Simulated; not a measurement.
# Sr6Ge4N4, a composed functional: a self-consistent calculation at fixed positions

Program: an electronic-structure code (development build), plane waves with its own PAW datasets. The cell is disordered. It was generated, and needn't be a real material.

## Input

Lengths are in Å, energies in eV and positions fractional. Keys for the starting density, mixing and convergence are left out.

```yaml
crystal:
  lattice:
    - [7.053845, -0.267538, 1.364247]
    - [-0.405966, 6.346384, -0.346595]
    - [-1.439323, 0.296353, 6.905358]
  atoms:
    - { symbol: Sr, position: [0.294206, 0.402419, 0.648564] }
    - { symbol: Sr, position: [0.594004, 0.19869, 0.974001] }
    - { symbol: Sr, position: [0.830057, 0.780154, 0.001553] }
    - { symbol: Sr, position: [0.10397, 0.252496, 0.077706] }
    - { symbol: Sr, position: [0.280543, 0.776212, 0.044122] }
    - { symbol: Sr, position: [0.117292, 0.931195, 0.464525] }
    - { symbol: Ge, position: [0.447818, 0.458938, 0.269159] }
    - { symbol: Ge, position: [0.498435, 0.797811, 0.496648] }
    - { symbol: Ge, position: [0.721713, 0.278911, 0.377414] }
    - { symbol: Ge, position: [0.902536, 0.422734, 0.755575] }
    - { symbol: "N", position: [0.826357, 0.682795, 0.582396] }
    - { symbol: "N", position: [0.735826, 0.939269, 0.329041] }
    - { symbol: "N", position: [0.929573, 0.082615, 0.746895] }
    - { symbol: "N", position: [0.526333, 0.573602, 0.898138] }
kpoints:
  mp_grid: { grid: [3, 3, 3], shift: [0.5, 0.5, 0.5] }
magnetization:
  spin_polarized: false
scf:
  occupations: { method: fermi_dirac }
  lower_state_search: "off"
hamiltonian:
  pseudopotentials: { kind: paw }
  xc: { exchange: { slater: 0.54, rpbe: 0.46 }, correlation: pbe }
basis:
  ecutwfc: 420
```

## Result

- Free energy: -39259.9626 eV per cell, -2804.2830 eV per atom (its zero depends on the PAW datasets)
- Energy extrapolated to zero smearing: -39259.8088 eV per cell
- Valence electrons: 136
- k-points at the start of the run: 14
- Spin: not polarised

Electrons near each atom are the smooth valence density's integral over a sphere (radii in Å: Sr 1.40, Ge 1.40, N 1.02). The spheres may overlap, only waves up to 11 Å⁻¹ are summed, and the values aren't ionic charges.

| Atom | Electrons |
|---|---|
| Sr 1 | 8.15 |
| Sr 2 | 8.17 |
| Sr 3 | 8.15 |
| Sr 4 | 8.16 |
| Sr 5 | 8.18 |
| Sr 6 | 8.10 |
| Ge 7 | 13.00 |
| Ge 8 | 12.69 |
| Ge 9 | 12.73 |
| Ge 10 | 12.94 |
| N 11 | 4.36 |
| N 12 | 4.49 |
| N 13 | 4.47 |
| N 14 | 4.51 |

Long-wave Fourier components of the smooth valence density, as its integral over the cell times exp(-iG·r), in electrons:

| h k l | d, Å | Re | Im |
|---|---|---|---|
| 1 0 0 | 7.145 | -9.47 | 12.7 |
| 0 0 1 | 7.059 | -6.95 | -3.44 |
| 0 1 0 | 6.330 | -13.9 | -4.82 |
| 1 0 -1 | 5.062 | 10.3 | -23.8 |
| 1 -1 0 | 5.020 | 2.87 | 9.54 |
| 1 0 1 | 4.982 | 4.23 | 15.4 |
| 0 1 -1 | 4.713 | -1.63 | 1.32 |
| 0 1 1 | 4.712 | -4.38 | -11.5 |
| 1 1 0 | 4.499 | 17.2 | -6.32 |
| 1 -1 -1 | 4.112 | 3.57 | 3.48 |
| 1 -1 1 | 4.070 | 1.84 | -11.2 |
| 1 1 -1 | 3.812 | -16.2 | 25.2 |
| 1 1 1 | 3.777 | 7.37 | -10.8 |
| 2 0 0 | 3.572 | 4.09 | 11.1 |

This state isn't known to be the ground state.
